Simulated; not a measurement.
# Pt4F2, r2SCAN: a self-consistent calculation at fixed positions

Program: an electronic-structure code (development build), plane waves with its own PAW datasets. The cell is a known structure type with other elements put in, then strained and with its atoms displaced. It was generated, and needn't be a real material.

## Input

Lengths are in Å, energies in eV and positions fractional. Keys for the starting density, mixing and convergence are left out.

```yaml
crystal:
  lattice:
    - [3.262102, -0.000197, 0.001841]
    - [-0.000317, 5.264003, -0.00132]
    - [0.002803, -0.001245, 4.969721]
  atoms:
    - { symbol: Pt, position: [0.952398, 0.300469, 0.258908] }
    - { symbol: Pt, position: [0.504879, 0.199581, 0.794071] }
    - { symbol: Pt, position: [0.9802, 0.622571, 0.738213] }
    - { symbol: Pt, position: [0.515693, 0.846691, 0.260267] }
    - { symbol: F, position: [0.025253, 0.052577, 0.92188] }
    - { symbol: F, position: [0.505564, 0.467289, 0.541358] }
kpoints:
  mp_grid: { grid: [6, 4, 4], shift: [0.0, 0.5, 0.0] }
magnetization:
  spin_polarized: false
scf:
  occupations: { method: fermi_dirac }
  lower_state_search: "off"
hamiltonian:
  pseudopotentials: { kind: paw }
  xc: r2scan
basis:
  ecutwfc: 500
```

## Result

- Free energy: -51752.9723 eV per cell, -8625.4954 eV per atom (its zero depends on the PAW datasets)
- Energy extrapolated to zero smearing: -51752.8247 eV per cell
- Valence electrons: 86
- k-points at the start of the run: 48
- Spin: not polarised

Electrons near each atom are the smooth valence density's integral over a sphere (radii in Å: Pt 1.40, F 0.96). The spheres may overlap, only waves up to 11 Å⁻¹ are summed, and the values aren't ionic charges.

| Atom | Electrons |
|---|---|
| Pt 1 | 16.88 |
| Pt 2 | 17.57 |
| Pt 3 | 16.95 |
| Pt 4 | 16.70 |
| F 5 | 6.93 |
| F 6 | 6.92 |

Long-wave Fourier components of the smooth valence density, as its integral over the cell times exp(-iG·r), in electrons:

| h k l | d, Å | Re | Im |
|---|---|---|---|
| 0 1 0 | 5.264 | -2.40 | -9.05 |
| 0 0 1 | 4.970 | 0.66 | 3.87 |
| 0 1 -1 | 3.615 | 9.29 | 3.00 |
| 0 1 1 | 3.613 | 13.8 | -11.8 |
| 1 0 0 | 3.262 | -0.56 | 5.74 |
| 1 -1 0 | 2.773 | -10.5 | -0.64 |
| 1 1 0 | 2.773 | -8.16 | -3.48 |
| 1 0 1 | 2.728 | 8.58 | 0.70 |
| 1 0 -1 | 2.726 | 3.14 | -2.79 |
| 0 2 0 | 2.632 | -9.85 | -1.56 |
| 0 0 2 | 2.485 | -27.1 | 7.11 |
| 1 -1 1 | 2.423 | 28.6 | 3.40 |
| 1 1 1 | 2.422 | -27.9 | -0.35 |
| 1 1 -1 | 2.421 | 26.8 | 0.48 |

This state isn't known to be the ground state.
